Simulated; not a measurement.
# Br8Pd4, PBE: a self-consistent calculation at fixed positions

Program: an electronic-structure code (development build), plane waves with its own PAW datasets. The cell is a known structure type with other elements put in, then strained and with its atoms displaced. It was generated, and needn't be a real material.

## Input

Lengths are in Å, energies in eV and positions fractional. Keys for the starting density, mixing and convergence are left out.

```yaml
crystal:
  lattice:
    - [6.155822, -0.094489, -0.172414]
    - [-0.121466, 8.199955, -0.04198]
    - [-1.647875, -0.009957, 6.097117]
  atoms:
    - { symbol: Br, position: [0.01218, 0.094582, 0.254308] }
    - { symbol: Br, position: [0.99274, 0.576423, 0.267751] }
    - { symbol: Br, position: [0.986532, 0.921242, 0.754335] }
    - { symbol: Br, position: [0.024367, 0.42431, 0.770631] }
    - { symbol: Br, position: [0.539348, 0.33152, 0.256514] }
    - { symbol: Br, position: [0.464367, 0.816292, 0.235989] }
    - { symbol: Br, position: [0.457215, 0.673243, 0.754337] }
    - { symbol: Br, position: [0.526862, 0.139946, 0.818294] }
    - { symbol: Pd, position: [0.225755, 0.648508, 0.993554] }
    - { symbol: Pd, position: [0.782877, 0.157471, 0.478885] }
    - { symbol: Pd, position: [0.753791, 0.378938, 0.017984] }
    - { symbol: Pd, position: [0.217264, 0.857319, 0.460397] }
kpoints:
  mp_grid: { grid: [3, 3, 3], shift: [0.5, 0.5, 0.5] }
magnetization:
  spin_polarized: false
scf:
  occupations: { method: fermi_dirac }
  lower_state_search: "off"
hamiltonian:
  pseudopotentials: { kind: paw }
  xc: pbe
basis:
  ecutwfc: 420
```

## Result

- Free energy: -50158.5275 eV per cell, -4179.8773 eV per atom (its zero depends on the PAW datasets)
- Energy extrapolated to zero smearing: -50158.4919 eV per cell
- Valence electrons: 128
- k-points at the start of the run: 14
- Spin: not polarised

Electrons near each atom are the smooth valence density's integral over a sphere (radii in Å: Br 1.40, Pd 1.40). The spheres may overlap, only waves up to 11 Å⁻¹ are summed, and the values aren't ionic charges.

| Atom | Electrons |
|---|---|
| Br 1 | 6.16 |
| Br 2 | 6.14 |
| Br 3 | 6.00 |
| Br 4 | 6.13 |
| Br 5 | 6.32 |
| Br 6 | 6.31 |
| Br 7 | 6.13 |
| Br 8 | 6.01 |
| Pd 9 | 17.54 |
| Pd 10 | 17.31 |
| Pd 11 | 17.38 |
| Pd 12 | 17.23 |

Long-wave Fourier components of the smooth valence density, as its integral over the cell times exp(-iG·r), in electrons:

| h k l | d, Å | Re | Im |
|---|---|---|---|
| 0 1 0 | 8.197 | -2.29 | 1.44 |
| 0 0 1 | 6.048 | 3.37 | -7.57 |
| 1 0 0 | 5.895 | 9.74 | -0.78 |
| 1 0 -1 | 5.003 | -7.30 | 0.65 |
| 0 1 -1 | 4.894 | -33.7 | 2.74 |
| 1 -1 0 | 4.861 | -47.7 | -2.87 |
| 0 1 1 | 4.840 | -37.0 | 0.28 |
| 1 1 0 | 4.715 | 49.4 | -2.11 |
| 1 -1 -1 | 4.304 | 0.46 | -6.96 |
| 1 1 -1 | 4.237 | -1.22 | 8.19 |
| 0 2 0 | 4.098 | -11.4 | 0.05 |
| 1 0 1 | 3.720 | -3.58 | -0.90 |
| 1 -1 1 | 3.423 | -9.75 | 1.17 |
| 1 -2 0 | 3.417 | 12.9 | 3.44 |

This state isn't known to be the ground state.
